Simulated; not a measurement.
# Cm2Cl6, PBE: a self-consistent calculation at fixed positions

Program: an electronic-structure code (development build), plane waves with its own PAW datasets. The cell is strained, with displaced atoms. It was generated, and needn't be a real material.

## Input

Lengths are in Å, energies in eV and positions fractional. Keys for the starting density, mixing and convergence are left out.

```yaml
crystal:
  lattice:
    - [3.522978, 6.546084, 0.129119]
    - [-3.832397, 6.724728, -0.082525]
    - [0.12011, 0.015267, 4.295886]
  atoms:
    - { symbol: Cm, position: [0.367285, 0.331389, 0.234489] }
    - { symbol: Cm, position: [0.667042, 0.67213, 0.745784] }
    - { symbol: Cl, position: [0.387973, 0.91713, 0.244523] }
    - { symbol: Cl, position: [0.090337, 0.311181, 0.762363] }
    - { symbol: Cl, position: [0.733391, 0.348463, 0.242332] }
    - { symbol: Cl, position: [0.615727, 0.088005, 0.740644] }
    - { symbol: Cl, position: [0.915693, 0.71266, 0.218469] }
    - { symbol: Cl, position: [0.313438, 0.592755, 0.70145] }
kpoints:
  mp_grid: { grid: [3, 3, 4], shift: [0.5, 0.0, 0.5] }
magnetization:
  spin_polarized: false
scf:
  occupations: { method: fermi_dirac }
  lower_state_search: "off"
hamiltonian:
  pseudopotentials: { kind: paw }
  xc: pbe
basis:
  ecutwfc: 420
```

## Result

- Free energy: -38871.4378 eV per cell, -4858.9297 eV per atom (its zero depends on the PAW datasets)
- Energy extrapolated to zero smearing: -38870.6327 eV per cell
- Valence electrons: 78
- k-points at the start of the run: 18
- Spin: not polarised

Electrons near each atom are the smooth valence density's integral over a sphere (radii in Å: Cm 1.40, Cl 1.28). The spheres may overlap, only waves up to 11 Å⁻¹ are summed, and the values aren't ionic charges.

| Atom | Electrons |
|---|---|
| Cm 1 | 15.29 |
| Cm 2 | 15.23 |
| Cl 3 | 6.20 |
| Cl 4 | 6.19 |
| Cl 5 | 6.19 |
| Cl 6 | 6.23 |
| Cl 7 | 6.19 |
| Cl 8 | 6.23 |

Long-wave Fourier components of the smooth valence density, as its integral over the cell times exp(-iG·r), in electrons:

| h k l | d, Å | Re | Im |
|---|---|---|---|
| 1 1 0 | 6.630 | -15.5 | 2.90 |
| 0 1 0 | 6.556 | -16.4 | -1.38 |
| 1 0 0 | 6.295 | -19.2 | 2.25 |
| 0 0 1 | 4.290 | 0.89 | -0.10 |
| 1 2 0 | 3.869 | 13.1 | -4.62 |
| 2 1 0 | 3.709 | 12.4 | -4.24 |
| 1 -1 0 | 3.670 | 11.8 | -0.72 |
| 0 1 -1 | 3.669 | 13.1 | 0.10 |
| 1 0 1 | 3.637 | -10.0 | 1.20 |
| 1 1 1 | 3.617 | 11.0 | -2.66 |
| 1 1 -1 | 3.587 | -14.9 | 3.60 |
| 0 1 1 | 3.516 | -12.3 | -2.77 |
| 1 0 -1 | 3.461 | 11.7 | -0.49 |
| 2 2 0 | 3.315 | -14.5 | 3.57 |

This state isn't known to be the ground state.
